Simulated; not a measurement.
# Sb2Na2Ti2O, r2SCAN: a self-consistent calculation at fixed positions

Program: an electronic-structure code (development build), plane waves with its own PAW datasets. The cell is a slab in vacuum. It was generated, and needn't be a real material.

## Input

Lengths are in Å, energies in eV and positions fractional. Keys for the starting density, mixing and convergence are left out.

```yaml
crystal:
  lattice:
    - [4.277156, 0.0, 0.0]
    - [-0.175309, 4.248377, 0.0]
    - [0.0, 0.0, 22.87380221]
  atoms:
    - { symbol: Sb, position: [0.227657, 0.25101, 0.41529421] }
    - { symbol: Sb, position: [0.193925, 0.273844, 0.58766954] }
    - { symbol: Na, position: [0.674105, 0.796503, 0.62839584] }
    - { symbol: Na, position: [0.713197, 0.752593, 0.37160416] }
    - { symbol: Ti, position: [0.686518, 0.295162, 0.50738354] }
    - { symbol: Ti, position: [0.22733, 0.808976, 0.49920275] }
    - { symbol: O, position: [0.684189, 0.770505, 0.50710743] }
kpoints:
  mp_grid: { grid: [4, 4, 1], shift: [0.5, 0.0, 0.0] }
magnetization:
  spin_polarized: false
scf:
  occupations: { method: fermi_dirac }
  lower_state_search: "off"
hamiltonian:
  pseudopotentials: { kind: paw }
  xc: r2scan
efield:
  axis: 3
  dipole_correction: true
  amplitude: 0.226
basis:
  ecutwfc: 500
```

## Result

- Free energy: -21557.9800 eV per cell, -3079.7114 eV per atom (its zero depends on the PAW datasets)
- Energy extrapolated to zero smearing: -21557.9180 eV per cell
- Valence electrons: 78
- k-points at the start of the run: 8
- Spin: not polarised

Electrons near each atom are the smooth valence density's integral over a sphere (radii in Å: Sb 1.40, Na 1.40, Ti 1.40, O 0.95). The spheres may overlap, only waves up to 11 Å⁻¹ are summed, and the values aren't ionic charges.

| Atom | Electrons |
|---|---|
| Sb 1 | 13.27 |
| Sb 2 | 13.31 |
| Na 3 | 8.23 |
| Na 4 | 8.21 |
| Ti 5 | 10.94 |
| Ti 6 | 10.98 |
| O 7 | 5.72 |

Long-wave Fourier components of the smooth valence density, as its integral over the cell times exp(-iG·r), in electrons:

| h k l | d, Å | Re | Im |
|---|---|---|---|
| 0 0 1 | 22.874 | -67.5 | 0.96 |
| 0 0 2 | 11.437 | 41.6 | -1.70 |
| 0 0 3 | 7.625 | -13.3 | 2.09 |
| 0 0 4 | 5.718 | -4.85 | -2.16 |
| 0 0 5 | 4.575 | 7.45 | 2.12 |
| 1 0 0 | 4.274 | -3.94 | -4.11 |
| 0 1 0 | 4.248 | 1.93 | -3.28 |
| 1 0 1 | 4.201 | 2.86 | 4.80 |
| 1 0 -1 | 4.201 | 3.51 | 5.28 |
| 0 1 1 | 4.177 | -0.96 | 4.82 |
| 0 1 -1 | 4.177 | -2.05 | 3.81 |
| 1 0 2 | 4.003 | -0.64 | -6.23 |
| 1 0 -2 | 4.003 | -2.56 | -6.53 |
| 0 1 2 | 3.982 | -0.23 | -6.26 |

This state isn't known to be the ground state.
